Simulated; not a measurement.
# La4Sb4Au4, r2SCAN: a self-consistent calculation at fixed positions

Program: an electronic-structure code (development build), plane waves with its own PAW datasets. The cell is a slab in vacuum. It was generated, and needn't be a real material.

## Input

Lengths are in Å, energies in eV and positions fractional. Keys for the starting density, mixing and convergence are left out.

```yaml
crystal:
  lattice:
    - [17.155237, 0.0, 0.0]
    - [0.000744, 4.738327, 0.0]
    - [0.0, 0.0, 20.13581444]
  atoms:
    - { symbol: La, position: [0.0019, 0.433166, 0.57786659] }
    - { symbol: La, position: [0.500365, 0.404813, 0.56427211] }
    - { symbol: Sb, position: [0.103216, 0.447566, 0.42720994] }
    - { symbol: Sb, position: [0.612453, 0.961349, 0.51254673] }
    - { symbol: Sb, position: [0.403963, 0.380441, 0.42644645] }
    - { symbol: Sb, position: [0.889847, 0.95365, 0.50177355] }
    - { symbol: Au, position: [0.659405, 0.450782, 0.42213341] }
    - { symbol: Au, position: [0.145353, 0.92551, 0.47665714] }
    - { symbol: Au, position: [0.833694, 0.389689, 0.42245617] }
    - { symbol: Au, position: [0.346379, 0.891901, 0.49841323] }
    - { symbol: La, position: [0.261984, 0.451694, 0.5596404] }
    - { symbol: La, position: [0.761529, 0.418501, 0.57400492] }
kpoints:
  mp_grid: { grid: [1, 4, 1], shift: [0.5, 0.5, 0.0] }
magnetization:
  spin_polarized: false
scf:
  occupations: { method: fermi_dirac }
  lower_state_search: "off"
hamiltonian:
  pseudopotentials: { kind: paw }
  xc: r2scan
efield:
  axis: 3
  dipole_correction: true
basis:
  ecutwfc: 500
```

## Result

- Free energy: -103706.6249 eV per cell, -8642.2187 eV per atom (its zero depends on the PAW datasets)
- Energy extrapolated to zero smearing: -103706.4537 eV per cell
- Valence electrons: 180
- k-points at the start of the run: 2
- Spin: not polarised

Electrons near each atom are the smooth valence density's integral over a sphere (radii in Å: La 1.40, Sb 1.40, Au 1.40). The spheres may overlap, only waves up to 11 Å⁻¹ are summed, and the values aren't ionic charges.

| Atom | Electrons |
|---|---|
| La 1 | 8.07 |
| La 2 | 8.14 |
| Sb 3 | 13.04 |
| Sb 4 | 13.06 |
| Sb 5 | 12.96 |
| Sb 6 | 13.03 |
| Au 7 | 17.63 |
| Au 8 | 17.83 |
| Au 9 | 17.68 |
| Au 10 | 17.80 |
| La 11 | 8.10 |
| La 12 | 8.04 |

Long-wave Fourier components of the smooth valence density, as its integral over the cell times exp(-iG·r), in electrons:

| h k l | d, Å | Re | Im |
|---|---|---|---|
| 0 0 1 | 20.136 | -165 | -14.7 |
| 1 0 0 | 17.155 | -0.22 | 3.33 |
| 1 0 1 | 13.059 | 3.88 | -2.05 |
| 1 0 -1 | 13.059 | -2.76 | -0.30 |
| 0 0 2 | 10.068 | 127 | 26.3 |
| 1 0 2 | 8.683 | -6.52 | -2.04 |
| 1 0 -2 | 8.683 | 3.86 | -6.83 |
| 2 0 0 | 8.578 | -13.5 | 0.82 |
| 2 0 1 | 7.891 | 9.64 | 4.40 |
| 2 0 -1 | 7.891 | 15.4 | -6.17 |
| 0 0 3 | 6.712 | -77.4 | -31.6 |
| 2 0 2 | 6.529 | -4.71 | -7.82 |
| 2 0 -2 | 6.529 | -15.1 | 10.1 |
| 1 0 3 | 6.251 | 6.66 | 6.71 |

This state isn't known to be the ground state.
